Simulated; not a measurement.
# Lu2I2Br2Rb2O2Fe, PBE +U: a self-consistent calculation at fixed positions

Program: an electronic-structure code (development build), plane waves with its own PAW datasets. The cell is a stack of two films. It was generated, and needn't be a real material.

## Input

Lengths are in Å, energies in eV and positions fractional. Keys for the starting density, mixing and convergence are left out.

```yaml
crystal:
  lattice:
    - [4.416594, -0.046645, -4.9e-05]
    - [-0.046645, 4.261573, -0.058024]
    - [-0.000201, -0.239273, 17.614088]
  atoms:
    - { symbol: Lu, position: [0.947133, 0.985893, 0.224767] }
    - { symbol: Lu, position: [0.457208, 0.527572, 0.367836] }
    - { symbol: I, position: [0.426523, 0.515647, 0.10978] }
    - { symbol: I, position: [0.974457, 0.0302, 0.480439] }
    - { symbol: Br, position: [0.961699, 0.518611, 0.289035] }
    - { symbol: Br, position: [0.458222, 0.054296, 0.287283] }
    - { symbol: Rb, position: [0.57516, 0.535088, 0.779553] }
    - { symbol: Rb, position: [0.046001, 0.036635, 0.925631] }
    - { symbol: O, position: [0.58194, 0.565537, 0.947531] }
    - { symbol: O, position: [0.100893, 0.069068, 0.764397] }
    - { symbol: Fe, position: [0.105032, 0.053282, 0.669632], spin: 4.0 }
kpoints:
  mp_grid: { grid: [4, 4, 1], shift: [0.5, 0.5, 0.5] }
magnetization:
  spin_polarized: true
scf:
  occupations: { method: fermi_dirac }
hamiltonian:
  pseudopotentials: { kind: paw }
  xc: pbe
  hubbard: { projectors: atomic, sites: [{ species: Fe, l: d, u_eff: 1.44 }] }
basis:
  ecutwfc: 420
```

## Result

- Free energy: -62204.4363 eV per cell, -5654.9488 eV per atom (its zero depends on the PAW datasets)
- Energy extrapolated to zero smearing: -62204.3191 eV per cell
- Valence electrons: 144
- k-points at the start of the run: 8
- Spin: collinear
- Total spin moment of the cell: about 3.2 μB

Electrons near each atom are the smooth valence density's integral over a sphere (radii in Å: Lu 1.40, I 1.40, Br 1.40, Rb 1.40, O 0.95, Fe 1.40). The spheres may overlap, only waves up to 11 Å⁻¹ are summed, and the values aren't ionic charges. The spin moments are the program's own, from other spheres that don't overlap.

| Atom | Electrons | Spin moment, μB |
|---|---|---|
| Lu 1 | 23.42 | 0.07 |
| Lu 2 | 23.15 | 0.12 |
| I 3 | 15.01 | -0.03 |
| I 4 | 15.04 | -0.01 |
| Br 5 | 6.70 | 0.01 |
| Br 6 | 6.65 | 0.01 |
| Rb 7 | 7.47 | -0.01 |
| Rb 8 | 7.46 | 0.00 |
| O 9 | 5.35 | -0.78 |
| O 10 | 5.65 | 0.14 |
| Fe 11 | 15.78 | 2.44 |

Eigenvalues of the Hubbard occupation matrices (spin up; spin down):

- Fe 11 3d: 0.89 0.99 0.99 1.00 1.00; 0.01 0.20 0.20 0.50 0.98

Long-wave Fourier components of the smooth valence density, as its integral over the cell times exp(-iG·r), in electrons:

| h k l | d, Å | Re | Im |
|---|---|---|---|
| 0 0 1 | 17.609 | -11.6 | -34.1 |
| 0 0 2 | 8.805 | -29.2 | 11.4 |
| 0 0 3 | 5.870 | 7.78 | -3.90 |
| 1 0 0 | 4.416 | 11.4 | -10.3 |
| 0 0 4 | 4.402 | 4.52 | 19.4 |
| 1 0 -1 | 4.284 | -17.0 | -7.32 |
| 1 0 1 | 4.283 | -3.93 | 13.9 |
| 0 1 0 | 4.260 | 12.2 | -1.34 |
| 0 1 -1 | 4.166 | -20.3 | -8.17 |
| 0 1 1 | 4.115 | -3.19 | 17.0 |
| 1 0 -2 | 3.948 | -5.53 | 20.1 |
| 1 0 2 | 3.946 | -17.5 | -17.3 |
| 0 1 -2 | 3.876 | -9.37 | 21.2 |
| 0 1 2 | 3.794 | -18.3 | -19.1 |

This state isn't known to be the ground state.
